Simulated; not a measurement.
# BaAu2S2, r2SCAN0: a self-consistent calculation at fixed positions

Program: an electronic-structure code (development build), plane waves with its own PAW datasets. The cell is a known structure type with other elements put in, at an estimated volume. It was generated, and needn't be a real material.

## Input

Lengths are in Å, energies in eV and positions fractional. Keys for the starting density, mixing and convergence are left out.

```yaml
crystal:
  lattice:
    - [4.387386, 0.0, 0.0]
    - [-2.193693, 3.799591, 0.0]
    - [0.0, 0.0, 7.196274]
  atoms:
    - { symbol: Ba, position: [0.0, 0.0, 0.0] }
    - { symbol: Au, position: [0.3333, 0.6667, 0.6225] }
    - { symbol: Au, position: [0.6667, 0.3333, 0.3775] }
    - { symbol: S, position: [0.3333, 0.6667, 0.2529] }
    - { symbol: S, position: [0.6667, 0.3333, 0.7471] }
kpoints:
  mp_grid: { grid: [3, 3, 2], shift: [0, 0, 0] }
magnetization:
  spin_polarized: false
scf:
  occupations: { method: cold, width: 0.0151 }
hamiltonian:
  pseudopotentials: { kind: paw }
  xc: r2scan0
basis:
  ecutwfc: 500
```

## Result

The hybrid ran on the mesh above. Its free energy and density were then corrected to a 5×5×3 mesh, by adding the change that an r2SCAN run showed between the two meshes.

- Free energy: -34100.8392 eV per cell, -6820.1678 eV per atom (its zero depends on the PAW datasets)
- Valence electrons: 60
- k-points at the start of the run: 8
- Spin: not polarised

Electrons near each atom are the smooth valence density's integral over a sphere (radii in Å: Ba 1.40, Au 1.40, S 1.32). The spheres may overlap, only waves up to 11 Å⁻¹ are summed, and the values aren't ionic charges.

| Atom | Electrons |
|---|---|
| Ba 1 | 7.37 |
| Au 2 | 17.77 |
| Au 3 | 17.77 |
| S 4 | 5.33 |
| S 5 | 5.33 |

Long-wave Fourier components of the smooth valence density, as the integral over the cell of the density times exp(-iG·r), in electrons:

| h k l | d, Å | Re | Im |
|---|---|---|---|
| 0 0 1 | 7.196 | -17.2 | 0.00 |
| 0 1 0 | 3.800 | -12.7 | 0.00 |
| 1 0 0 | 3.800 | -12.7 | 0.00 |
| 1 -1 0 | 3.800 | -12.7 | 0.00 |
| 0 0 2 | 3.598 | -1.54 | 0.00 |
| 0 1 1 | 3.360 | 3.24 | 0.00 |
| 0 1 -1 | 3.360 | 23.5 | 0.00 |
| 1 0 1 | 3.360 | 23.5 | 0.00 |
| 1 0 -1 | 3.360 | 3.24 | 0.00 |
| 1 -1 1 | 3.360 | 3.26 | 0.00 |
| 1 -1 -1 | 3.360 | 23.4 | 0.00 |
| 0 1 2 | 2.613 | 22.1 | 0.00 |
| 0 1 -2 | 2.613 | -13.6 | 0.00 |
| 1 0 2 | 2.613 | -13.6 | 0.00 |

This state isn't known to be the ground state.
